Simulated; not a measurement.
# Pd2Y2, r2SCAN: a self-consistent calculation at fixed positions

Program: an electronic-structure code (development build), plane waves with its own PAW datasets. The cell is a known structure type with other elements put in, at an estimated volume. It was generated, and needn't be a real material.

## Input

Lengths are in Å, energies in eV and positions fractional. Keys for the starting density, mixing and convergence are left out.

```yaml
crystal:
  lattice:
    - [3.420582, 0.0, 0.0]
    - [-1.710291, 2.962313, 0.0]
    - [0.0, -1.974872, 8.363893]
  atoms:
    - { symbol: Pd, position: [0.3883, 0.7766, 0.1649] }
    - { symbol: Pd, position: [0.6117, 0.2234, 0.8351] }
    - { symbol: "Y", position: [0.21683, 0.43366, 0.65049] }
    - { symbol: "Y", position: [0.78317, 0.56634, 0.34951] }
kpoints:
  mp_grid: { grid: [6, 6, 2], shift: [0.0, 0.0, 0.5] }
magnetization:
  spin_polarized: false
scf:
  occupations: { method: fermi_dirac }
  lower_state_search: "off"
hamiltonian:
  pseudopotentials: { kind: paw }
  xc: r2scan
basis:
  ecutwfc: 500
```

## Result

- Free energy: -21689.8908 eV per cell, -5422.4727 eV per atom (its zero depends on the PAW datasets)
- Energy extrapolated to zero smearing: -21689.8501 eV per cell
- Valence electrons: 58
- k-points at the start of the run: 21
- Spin: not polarised

Electrons near each atom are the smooth valence density's integral over a sphere (radii in Å: Pd 1.40, Y 1.40). The spheres may overlap, only waves up to 11 Å⁻¹ are summed, and the values aren't ionic charges.

| Atom | Electrons |
|---|---|
| Pd 1 | 17.46 |
| Pd 2 | 17.46 |
| Y 3 | 9.38 |
| Y 4 | 9.38 |

Long-wave Fourier components of the smooth valence density, as its integral over the cell times exp(-iG·r), in electrons:

| h k l | d, Å | Re | Im |
|---|---|---|---|
| 0 0 1 | 8.364 | 5.80 | 0.00 |
| 0 0 2 | 4.182 | -18.4 | 0.00 |
| 0 1 -1 | 2.942 | -15.5 | 0.00 |
| 1 0 0 | 2.942 | -15.5 | 0.00 |
| 1 -1 0 | 2.942 | -15.5 | 0.00 |
| 1 0 -1 | 2.883 | -5.31 | 0.00 |
| 1 -1 1 | 2.883 | -5.31 | 0.00 |
| 0 1 0 | 2.883 | -5.31 | 0.00 |
| 0 0 3 | 2.788 | -12.8 | 0.00 |
| 1 0 1 | 2.679 | -13.7 | 0.00 |
| 1 -1 -1 | 2.679 | -13.7 | 0.00 |
| 0 1 -2 | 2.679 | -13.7 | 0.00 |
| 1 0 -2 | 2.551 | 26.3 | 0.00 |
| 1 -1 2 | 2.551 | 26.3 | 0.00 |

This state isn't known to be the ground state.
